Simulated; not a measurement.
# SrAg4Sb2Pt, PBE: a self-consistent calculation at fixed positions

Program: an electronic-structure code (development build), plane waves with its own PAW datasets. The cell is a crystal's, with a point defect. It was generated, and needn't be a real material.

## Input

Lengths are in Å, energies in eV and positions fractional. Keys for the starting density, mixing and convergence are left out.

```yaml
crystal:
  lattice:
    - [4.69922, 0.133536, -0.145147]
    - [-2.233964, 4.002915, 0.06363]
    - [-0.332553, -2.731294, 8.435869]
  atoms:
    - { symbol: Sr, position: [0.986354, 0.002108, 0.999161] }
    - { symbol: Ag, position: [0.128643, 0.268966, 0.416572] }
    - { symbol: Ag, position: [0.86224, 0.721961, 0.577446] }
    - { symbol: Ag, position: [0.424979, 0.868552, 0.300783] }
    - { symbol: Ag, position: [0.578302, 0.126938, 0.687794] }
    - { symbol: Sb, position: [0.264236, 0.513998, 0.778384] }
    - { symbol: Sb, position: [0.746726, 0.499282, 0.232162] }
    - { symbol: Pt, position: [0.436428, 0.628914, 0.047901] }
kpoints:
  mp_grid: { grid: [5, 5, 2], shift: [0.0, 0.0, 0.0] }
magnetization:
  spin_polarized: false
scf:
  occupations: { method: fermi_dirac }
  lower_state_search: "off"
hamiltonian:
  pseudopotentials: { kind: paw }
  xc: pbe
basis:
  ecutwfc: 420
```

## Result

- Free energy: -59396.7476 eV per cell, -7424.5934 eV per atom (its zero depends on the PAW datasets)
- Energy extrapolated to zero smearing: -59396.7163 eV per cell
- Valence electrons: 134
- k-points at the start of the run: 26
- Spin: not polarised

Electrons near each atom are the smooth valence density's integral over a sphere (radii in Å: Sr 1.40, Ag 1.40, Sb 1.40, Pt 1.40). The spheres may overlap, only waves up to 11 Å⁻¹ are summed, and the values aren't ionic charges.

| Atom | Electrons |
|---|---|
| Sr 1 | 8.42 |
| Ag 2 | 18.03 |
| Ag 3 | 18.03 |
| Ag 4 | 18.46 |
| Ag 5 | 18.09 |
| Sb 6 | 13.43 |
| Sb 7 | 13.33 |
| Pt 8 | 17.79 |

Long-wave Fourier components of the smooth valence density, as its integral over the cell times exp(-iG·r), in electrons:

| h k l | d, Å | Re | Im |
|---|---|---|---|
| 0 0 1 | 8.418 | -14.9 | -6.09 |
| 0 0 2 | 4.209 | -10.3 | -7.42 |
| 1 0 0 | 4.072 | -14.0 | -3.87 |
| 1 0 -1 | 4.021 | -10.4 | -9.25 |
| 0 1 -1 | 4.014 | -17.0 | 7.25 |
| 1 -1 0 | 3.947 | 1.84 | 13.8 |
| 0 1 0 | 3.867 | -8.47 | 10.5 |
| 1 -1 1 | 3.729 | 6.17 | 11.5 |
| 1 -1 -1 | 3.437 | 0.64 | 13.9 |
| 0 1 -2 | 3.420 | -14.1 | 3.21 |
| 1 0 1 | 3.391 | -17.0 | -3.38 |
| 1 0 -2 | 3.303 | -3.19 | -10.5 |
| 0 1 1 | 3.164 | -1.35 | 10.6 |
| 1 -1 2 | 3.045 | 13.4 | 7.49 |

This state isn't known to be the ground state.
